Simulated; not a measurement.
# ReS5SeSr2Zn, PBE +U: a self-consistent calculation at fixed positions

Program: an electronic-structure code (development build), plane waves with its own PAW datasets. The cell is a crystal's, with a point defect. It was generated, and needn't be a real material.

## Input

Lengths are in Å, energies in eV and positions fractional. Keys for the starting density, mixing and convergence are left out.

```yaml
crystal:
  lattice:
    - [-0.225254, 6.447205, 0.005326]
    - [6.587719, -0.225254, -0.02879]
    - [3.20189, 3.107154, -4.581911]
  atoms:
    - { symbol: Re, position: [0.487642, 0.479213, 0.018475] }
    - { symbol: S, position: [0.299328, 0.246014, 0.469285] }
    - { symbol: S, position: [0.746193, 0.687377, 0.516656] }
    - { symbol: S, position: [0.186441, 0.277632, 0.033539] }
    - { symbol: S, position: [0.277302, 0.762485, 0.010184] }
    - { symbol: Se, position: [0.773969, 0.725689, 0.985044] }
    - { symbol: S, position: [0.738394, 0.21535, 0.984685] }
    - { symbol: Sr, position: [0.725865, 0.217254, 0.537024] }
    - { symbol: Sr, position: [0.246378, 0.751189, 0.503307] }
    - { symbol: Zn, position: [0.027347, 0.010671, 0.997849] }
kpoints:
  mp_grid: { grid: [4, 4, 4], shift: [0.5, 0.0, 0.0] }
magnetization:
  spin_polarized: false
scf:
  occupations: { method: fermi_dirac, width: 0.0133 }
  lower_state_search: "off"
hamiltonian:
  pseudopotentials: { kind: paw }
  xc: pbe
  hubbard:
    projectors: all-electron-ortho-atomic
    sites: [{ species: Re, l: d, u_eff: 3.32 }]
basis:
  ecutwfc: 420
```

## Result

- Free energy: -31256.8921 eV per cell, -3125.6892 eV per atom (its zero depends on the PAW datasets)
- Energy extrapolated to zero smearing: -31256.8899 eV per cell
- Valence electrons: 93
- k-points at the start of the run: 32
- Spin: not polarised

Electrons near each atom are the smooth valence density's integral over a sphere (radii in Å: Re 1.40, S 1.32, Se 1.40, Sr 1.40, Zn 1.40). The spheres may overlap, only waves up to 11 Å⁻¹ are summed, and the values aren't ionic charges.

| Atom | Electrons |
|---|---|
| Re 1 | 14.41 |
| S 2 | 5.75 |
| S 3 | 5.48 |
| S 4 | 5.69 |
| S 5 | 5.49 |
| Se 6 | 15.40 |
| S 7 | 5.44 |
| Sr 8 | 8.07 |
| Sr 9 | 8.01 |
| Zn 10 | 11.75 |

Eigenvalues of the Hubbard occupation matrices (for one spin):

- Re 1 5d: 0.53 0.57 0.58 0.61 0.69

Long-wave Fourier components of the smooth valence density, as its integral over the cell times exp(-iG·r), in electrons:

| h k l | d, Å | Re | Im |
|---|---|---|---|
| 0 1 1 | 5.360 | -4.40 | 8.72 |
| 0 1 0 | 5.316 | -3.21 | 6.84 |
| 1 0 0 | 5.265 | -1.47 | 7.06 |
| 1 0 1 | 5.259 | -2.43 | 8.16 |
| 1 -1 0 | 4.767 | 23.7 | -5.16 |
| 0 0 1 | 4.570 | 25.5 | 0.66 |
| 1 1 1 | 4.449 | 6.17 | -2.10 |
| 1 -1 -1 | 3.311 | 28.9 | 1.70 |
| 0 2 1 | 3.288 | 14.1 | -0.14 |
| 1 -1 1 | 3.287 | 29.8 | -2.53 |
| 2 0 1 | 3.218 | 13.3 | -2.27 |
| 1 1 2 | 3.196 | 12.5 | -4.99 |
| 1 1 0 | 3.179 | 12.3 | 0.62 |
| 1 -2 -1 | 2.869 | -7.95 | -7.39 |

This state isn't known to be the ground state.
